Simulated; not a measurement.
# NiSnF6Se, a composed functional: a self-consistent calculation at fixed positions

Program: an electronic-structure code (development build), plane waves with its own PAW datasets. The cell is a crystal's, with a point defect. It was generated, and needn't be a real material.

## Input

Lengths are in Å, energies in eV and positions fractional. Keys for the starting density, mixing and convergence are left out.

```yaml
crystal:
  lattice:
    - [2.81411, 4.939125, -0.016479]
    - [-2.843304, 4.95598, -0.002197]
    - [-2.84629, 1.648006, 5.072653]
  atoms:
    - { symbol: Ni, position: [0.515029, 0.985916, 0.501188] }
    - { symbol: Sn, position: [0.993468, 0.998557, 0.988891] }
    - { symbol: F, position: [0.424788, 0.549195, 0.257906] }
    - { symbol: F, position: [0.019155, 0.171425, 0.257773] }
    - { symbol: F, position: [0.813708, 0.758732, 0.253705] }
    - { symbol: F, position: [0.573813, 0.436907, 0.74523] }
    - { symbol: F, position: [0.979616, 0.828362, 0.763494] }
    - { symbol: F, position: [0.211313, 0.218341, 0.75656] }
    - { symbol: Se, position: [0.736409, 0.483776, 0.456351] }
kpoints:
  mp_grid: { grid: [4, 4, 4], shift: [0.5, 0.5, 0.5] }
magnetization:
  spin_polarized: false
scf:
  occupations: { method: fermi_dirac, width: 0.0663 }
  lower_state_search: "off"
hamiltonian:
  pseudopotentials: { kind: paw }
  xc:
    exchange: { pbe: { weight: 1.0, kappa: 0.969, mu: 0.138 } }
    correlation: pbe
basis:
  ecutwfc: 420
```

## Result

- Free energy: -21985.1012 eV per cell, -2442.7890 eV per atom (its zero depends on the PAW datasets)
- Energy extrapolated to zero smearing: -21985.0401 eV per cell
- Valence electrons: 90
- k-points at the start of the run: 32
- Spin: not polarised

Electrons near each atom are the smooth valence density's integral over a sphere (radii in Å: Ni 1.38, Sn 1.40, F 0.96, Se 1.40). The spheres may overlap, only waves up to 11 Å⁻¹ are summed, and the values aren't ionic charges.

| Atom | Electrons |
|---|---|
| Ni 1 | 16.82 |
| Sn 2 | 12.27 |
| F 3 | 6.69 |
| F 4 | 6.60 |
| F 5 | 6.78 |
| F 6 | 6.70 |
| F 7 | 6.66 |
| F 8 | 6.61 |
| Se 9 | 15.64 |

Long-wave Fourier components of the smooth valence density, as its integral over the cell times exp(-iG·r), in electrons:

| h k l | d, Å | Re | Im |
|---|---|---|---|
| 0 0 1 | 5.069 | -18.1 | -2.57 |
| 1 1 0 | 4.710 | 3.06 | -11.7 |
| 0 1 1 | 4.688 | 13.3 | 5.56 |
| 1 0 0 | 4.654 | -0.66 | 14.5 |
| 1 1 1 | 4.140 | 14.1 | 12.7 |
| 1 0 -1 | 4.130 | 18.9 | -13.2 |
| 0 1 0 | 4.128 | 8.67 | -0.30 |
| 1 1 -1 | 3.020 | 26.4 | 11.2 |
| 0 1 2 | 3.013 | 16.1 | -3.08 |
| 1 0 1 | 2.994 | 29.8 | -11.5 |
| 1 2 1 | 2.857 | 12.1 | -6.21 |
| 2 1 0 | 2.842 | 17.5 | 2.45 |
| 1 -1 -1 | 2.829 | 9.27 | 6.35 |
| 1 0 -2 | 2.591 | -5.82 | 8.11 |

This state isn't known to be the ground state.
